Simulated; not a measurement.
# Ta2S6Ag2, a composed functional: a self-consistent calculation at fixed positions

Program: an electronic-structure code (development build), plane waves with its own PAW datasets. The cell is a slab in vacuum. It was generated, and needn't be a real material.

## Input

Lengths are in Å, energies in eV and positions fractional. Keys for the starting density, mixing and convergence are left out.

```yaml
crystal:
  lattice:
    - [3.383183, 0.0, 0.0]
    - [-0.024657, -7.757965, 0.0]
    - [0.0, 0.0, 23.01327961]
  atoms:
    - { symbol: Ta, position: [0.562742, 0.743554, 0.52027738] }
    - { symbol: Ta, position: [0.175674, 0.21532, 0.55088932] }
    - { symbol: S, position: [0.088566, 0.73638, 0.44878274] }
    - { symbol: S, position: [0.486176, 0.207902, 0.63064804] }
    - { symbol: Ag, position: [0.100822, 0.535027, 0.36935196] }
    - { symbol: Ag, position: [0.987584, 0.973205, 0.38887857] }
    - { symbol: S, position: [0.001555, 0.516181, 0.57167217] }
    - { symbol: S, position: [0.559404, 0.071097, 0.48908426] }
    - { symbol: S, position: [0.588721, 0.4085, 0.4873123] }
    - { symbol: S, position: [0.077536, 0.91276, 0.58306362] }
kpoints:
  mp_grid: { grid: [5, 3, 1], shift: [0.0, 0.0, 0.0] }
magnetization:
  spin_polarized: false
scf:
  occupations: { method: fermi_dirac }
  lower_state_search: "off"
hamiltonian:
  pseudopotentials: { kind: paw }
  xc: { exchange: { rpbe: 0.26, b88: 0.74 }, correlation: pbesol }
efield:
  axis: 3
  dipole_correction: true
basis:
  ecutwfc: 420
```

## Result

- Free energy: -40634.2043 eV per cell, -4063.4204 eV per atom (its zero depends on the PAW datasets)
- Energy extrapolated to zero smearing: -40634.1560 eV per cell
- Valence electrons: 100
- k-points at the start of the run: 8
- Spin: not polarised

Electrons near each atom are the smooth valence density's integral over a sphere (radii in Å: Ta 1.40, S 1.32, Ag 1.40). The spheres may overlap, only waves up to 11 Å⁻¹ are summed, and the values aren't ionic charges.

| Atom | Electrons |
|---|---|
| Ta 1 | 11.26 |
| Ta 2 | 11.70 |
| S 3 | 5.73 |
| S 4 | 5.49 |
| Ag 5 | 17.91 |
| Ag 6 | 17.96 |
| S 7 | 5.35 |
| S 8 | 5.59 |
| S 9 | 5.32 |
| S 10 | 5.41 |

Long-wave Fourier components of the smooth valence density, as its integral over the cell times exp(-iG·r), in electrons:

| h k l | d, Å | Re | Im |
|---|---|---|---|
| 0 0 1 | 23.013 | -84.0 | -13.1 |
| 0 0 2 | 11.507 | 45.3 | 16.1 |
| 0 1 0 | 7.758 | 2.70 | 5.40 |
| 0 0 3 | 7.671 | -4.97 | -5.75 |
| 0 1 1 | 7.351 | 6.62 | -1.55 |
| 0 1 -1 | 7.351 | -13.6 | -8.15 |
| 0 1 2 | 6.433 | -10.0 | 0.52 |
| 0 1 -2 | 6.433 | 19.2 | 6.13 |
| 0 0 4 | 5.753 | -18.0 | -12.4 |
| 0 1 3 | 5.455 | 8.26 | -2.97 |
| 0 1 -3 | 5.455 | -15.3 | 0.34 |
| 0 1 4 | 4.621 | -5.31 | 6.08 |
| 0 1 -4 | 4.621 | 3.79 | -6.64 |
| 0 0 5 | 4.603 | 17.6 | 27.8 |

This state isn't known to be the ground state.
